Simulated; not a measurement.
# W2O4, LDA with spin-orbit coupling: a self-consistent calculation at fixed positions

Program: an electronic-structure code (development build), plane waves with its own PAW datasets. The cell is a known structure type with other elements put in, at an estimated volume. It was generated, and needn't be a real material.

## Input

Lengths are in Å, energies in eV and positions fractional. Keys for the starting density, mixing and convergence are left out.

```yaml
crystal:
  lattice:
    - [4.895514, 0.0, 0.0]
    - [0.0, 4.895514, 0.0]
    - [0.0, 0.0, 2.841586]
  atoms:
    - { symbol: W, position: [0.0, 0.0, 0.0], spin: 1, spin_axis: [0.0, 0.0, 1.0] }
    - { symbol: W, position: [0.5, 0.5, 0.5], spin: 1, spin_axis: [0.0, 0.0, 1.0] }
    - { symbol: O, position: [0.3018, 0.3018, 0.0] }
    - { symbol: O, position: [0.1982, 0.8018, 0.5] }
    - { symbol: O, position: [0.6982, 0.6982, 0.0] }
    - { symbol: O, position: [0.8018, 0.1982, 0.5] }
kpoints:
  mp_grid: { grid: [4, 4, 6], shift: [0.0, 0.0, 0.5] }
magnetization:
  noncollinear: true
  spin_orbit: true
scf:
  occupations: { method: fermi_dirac }
hamiltonian:
  pseudopotentials: { kind: paw_fr }
  xc: lda
basis:
  ecutwfc: 420
```

## Result

- Free energy: -22528.9741 eV per cell, -3754.8290 eV per atom (its zero depends on the PAW datasets)
- Energy extrapolated to zero smearing: -22528.9201 eV per cell
- Valence electrons: 52
- k-points at the start of the run: 18
- Spin: spinor wavefunctions, with every site's spin moment under 0.01 μB

Electrons near each atom are the smooth valence density's integral over a sphere (radii in Å: W 1.40, O 0.95). The spheres may overlap, only waves up to 11 Å⁻¹ are summed, and the values aren't ionic charges.

| Atom | Electrons |
|---|---|
| W 1 | 13.12 |
| W 2 | 13.12 |
| O 3 | 5.80 |
| O 4 | 5.80 |
| O 5 | 5.80 |
| O 6 | 5.80 |

Long-wave Fourier components of the smooth valence density, as its integral over the cell times exp(-iG·r), in electrons:

| h k l | d, Å | Re | Im |
|---|---|---|---|
| 1 1 0 | 3.462 | 18.6 | 0.00 |
| 1 -1 0 | 3.462 | 18.6 | 0.00 |
| 0 1 1 | 2.458 | 6.39 | 0.00 |
| 0 1 -1 | 2.458 | 6.39 | 0.00 |
| 1 0 1 | 2.458 | 6.39 | 0.00 |
| 1 0 -1 | 2.458 | 6.39 | 0.00 |
| 0 2 0 | 2.448 | -0.74 | 0.00 |
| 2 0 0 | 2.448 | -0.74 | 0.00 |
| 1 1 1 | 2.196 | -12.1 | 0.00 |
| 1 1 -1 | 2.196 | -12.1 | 0.00 |
| 1 -1 1 | 2.196 | 12.1 | 0.00 |
| 1 -1 -1 | 2.196 | 12.1 | 0.00 |
| 1 2 0 | 2.189 | 7.85 | 0.00 |
| 1 -2 0 | 2.189 | -7.85 | 0.00 |

This state isn't known to be the ground state.
